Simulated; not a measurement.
# I2Zn2O8H2, a composed functional: a self-consistent calculation at fixed positions

Program: an electronic-structure code (development build), plane waves with its own PAW datasets. The cell is strained, with displaced atoms. It was generated, and needn't be a real material.

## Input

Lengths are in Å, energies in eV and positions fractional. Keys for the starting density, mixing and convergence are left out.

```yaml
crystal:
  lattice:
    - [4.490503, -0.168011, -0.000428]
    - [2.447136, -5.503824, -0.068573]
    - [0.002595, -0.077086, -6.210504]
  atoms:
    - { symbol: I, position: [0.769618, 0.394491, 0.654166] }
    - { symbol: I, position: [0.163508, 0.608982, 0.141703] }
    - { symbol: Zn, position: [0.44667, 0.026061, 0.894173] }
    - { symbol: Zn, position: [0.461782, 0.992901, 0.39561] }
    - { symbol: O, position: [0.703532, 0.119786, 0.64733] }
    - { symbol: O, position: [0.835502, 0.896791, 0.155062] }
    - { symbol: O, position: [0.054784, 0.3092, 0.416927] }
    - { symbol: O, position: [0.343872, 0.690332, 0.933578] }
    - { symbol: O, position: [0.577059, 0.303598, 0.41237] }
    - { symbol: O, position: [0.862557, 0.700774, 0.934699] }
    - { symbol: O, position: [0.176883, 0.191012, 0.148407] }
    - { symbol: O, position: [0.378197, 0.822305, 0.646593] }
    - { symbol: H, position: [0.030321, 0.326336, 0.155873] }
    - { symbol: H, position: [0.343139, 0.683187, 0.643862] }
kpoints:
  mp_grid: { grid: [5, 4, 3], shift: [0.0, 0.0, 0.0] }
magnetization:
  spin_polarized: false
scf:
  occupations: { method: fermi_dirac }
  lower_state_search: "off"
hamiltonian:
  pseudopotentials: { kind: paw }
  xc:
    exchange: { pbe: { weight: 1.0, kappa: 1.161, mu: 0.1404 } }
    correlation: lyp
basis:
  ecutwfc: 420
```

## Result

- Free energy: -25943.9523 eV per cell, -1853.1395 eV per atom (its zero depends on the PAW datasets)
- Energy extrapolated to zero smearing: -25943.8646 eV per cell
- Valence electrons: 108
- k-points at the start of the run: 31
- Spin: not polarised

Electrons near each atom are the smooth valence density's integral over a sphere (radii in Å: I 1.40, Zn 1.40, O 0.95, H 0.66). The spheres may overlap, only waves up to 11 Å⁻¹ are summed, and the values aren't ionic charges.

| Atom | Electrons |
|---|---|
| I 1 | 15.94 |
| I 2 | 16.97 |
| Zn 3 | 11.51 |
| Zn 4 | 11.71 |
| O 5 | 5.77 |
| O 6 | 5.89 |
| O 7 | 5.79 |
| O 8 | 5.92 |
| O 9 | 5.68 |
| O 10 | 5.88 |
| O 11 | 6.07 |
| O 12 | 5.91 |
| H 13 | 1.69 |
| H 14 | 1.24 |

Long-wave Fourier components of the smooth valence density, as its integral over the cell times exp(-iG·r), in electrons:

| h k l | d, Å | Re | Im |
|---|---|---|---|
| 0 0 1 | 6.209 | 1.19 | -0.64 |
| 0 1 0 | 5.407 | 3.68 | -1.58 |
| 1 1 0 | 4.253 | -9.98 | -1.95 |
| 0 1 1 | 4.129 | 0.39 | 22.0 |
| 1 0 0 | 4.035 | -9.60 | -3.02 |
| 0 1 -1 | 4.028 | -2.19 | 22.3 |
| 1 1 1 | 3.524 | 9.10 | 24.7 |
| 1 1 -1 | 3.494 | -23.9 | 4.86 |
| 1 0 -1 | 3.399 | 25.2 | -2.71 |
| 1 0 1 | 3.368 | -6.56 | -25.3 |
| 0 0 2 | 3.104 | 3.04 | -6.56 |
| 1 2 0 | 2.917 | -32.5 | 0.74 |
| 0 1 2 | 2.722 | 3.72 | 17.8 |
| 1 -1 0 | 2.712 | -30.2 | -2.35 |

This state isn't known to be the ground state.
